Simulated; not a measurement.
# RhMnGa3, r2SCAN: a self-consistent calculation at fixed positions

Program: an electronic-structure code (development build), plane waves with its own PAW datasets. The cell is a known structure type with other elements put in, at an estimated volume. It was generated, and needn't be a real material.

## Input

Lengths are in Å, energies in eV and positions fractional. Keys for the starting density, mixing and convergence are left out.

```yaml
crystal:
  lattice:
    - [0.0, 3.962282, 0.0]
    - [3.962282, 0.0, 0.0]
    - [1.981141, 1.981141, -4.936849]
  atoms:
    - { symbol: Rh, position: [0.1486, 0.1486, 0.7028] }
    - { symbol: Mn, position: [0.51808, 0.51808, 0.96384] }
    - { symbol: Ga, position: [0.89842, 0.39842, 0.20316] }
    - { symbol: Ga, position: [0.39842, 0.89842, 0.20316] }
    - { symbol: Ga, position: [0.7444, 0.7444, 0.5112] }
kpoints:
  mp_grid: { grid: [5, 5, 4], shift: [0.0, 0.0, 0.5] }
magnetization:
  spin_polarized: false
scf:
  occupations: { method: fermi_dirac, width: 0.1443 }
  lower_state_search: "off"
hamiltonian:
  pseudopotentials: { kind: paw }
  xc: r2scan
basis:
  ecutwfc: 500
```

## Result

- Free energy: -21687.0948 eV per cell, -4337.4190 eV per atom (its zero depends on the PAW datasets)
- Energy extrapolated to zero smearing: -21686.8955 eV per cell
- Valence electrons: 71
- k-points at the start of the run: 30
- Spin: not polarised

Electrons near each atom are the smooth valence density's integral over a sphere (radii in Å: Rh 1.40, Mn 1.40, Ga 1.40). The spheres may overlap, only waves up to 11 Å⁻¹ are summed, and the values aren't ionic charges.

| Atom | Electrons |
|---|---|
| Rh 1 | 15.89 |
| Mn 2 | 14.93 |
| Ga 3 | 12.39 |
| Ga 4 | 12.39 |
| Ga 5 | 12.39 |

Long-wave Fourier components of the smooth valence density, as its integral over the cell times exp(-iG·r), in electrons:

| h k l | d, Å | Re | Im |
|---|---|---|---|
| 0 0 1 | 4.937 | 3.92 | -3.96 |
| 0 1 0 | 3.677 | -4.59 | 1.37 |
| 0 1 1 | 3.677 | -4.59 | -1.37 |
| 1 0 0 | 3.677 | -4.59 | 1.37 |
| 1 0 1 | 3.677 | -4.59 | -1.37 |
| 1 1 1 | 2.802 | 11.4 | 0.00 |
| 1 -1 0 | 2.802 | 11.4 | 0.00 |
| 0 1 2 | 2.532 | -16.4 | 8.16 |
| 0 1 -1 | 2.532 | -16.4 | -8.16 |
| 1 0 2 | 2.532 | -16.4 | 8.16 |
| 1 0 -1 | 2.532 | -16.4 | -8.16 |
| 0 0 2 | 2.468 | -4.70 | -11.3 |
| 1 1 0 | 2.437 | -6.45 | -26.2 |
| 1 1 2 | 2.437 | -6.45 | 26.2 |

This state isn't known to be the ground state.
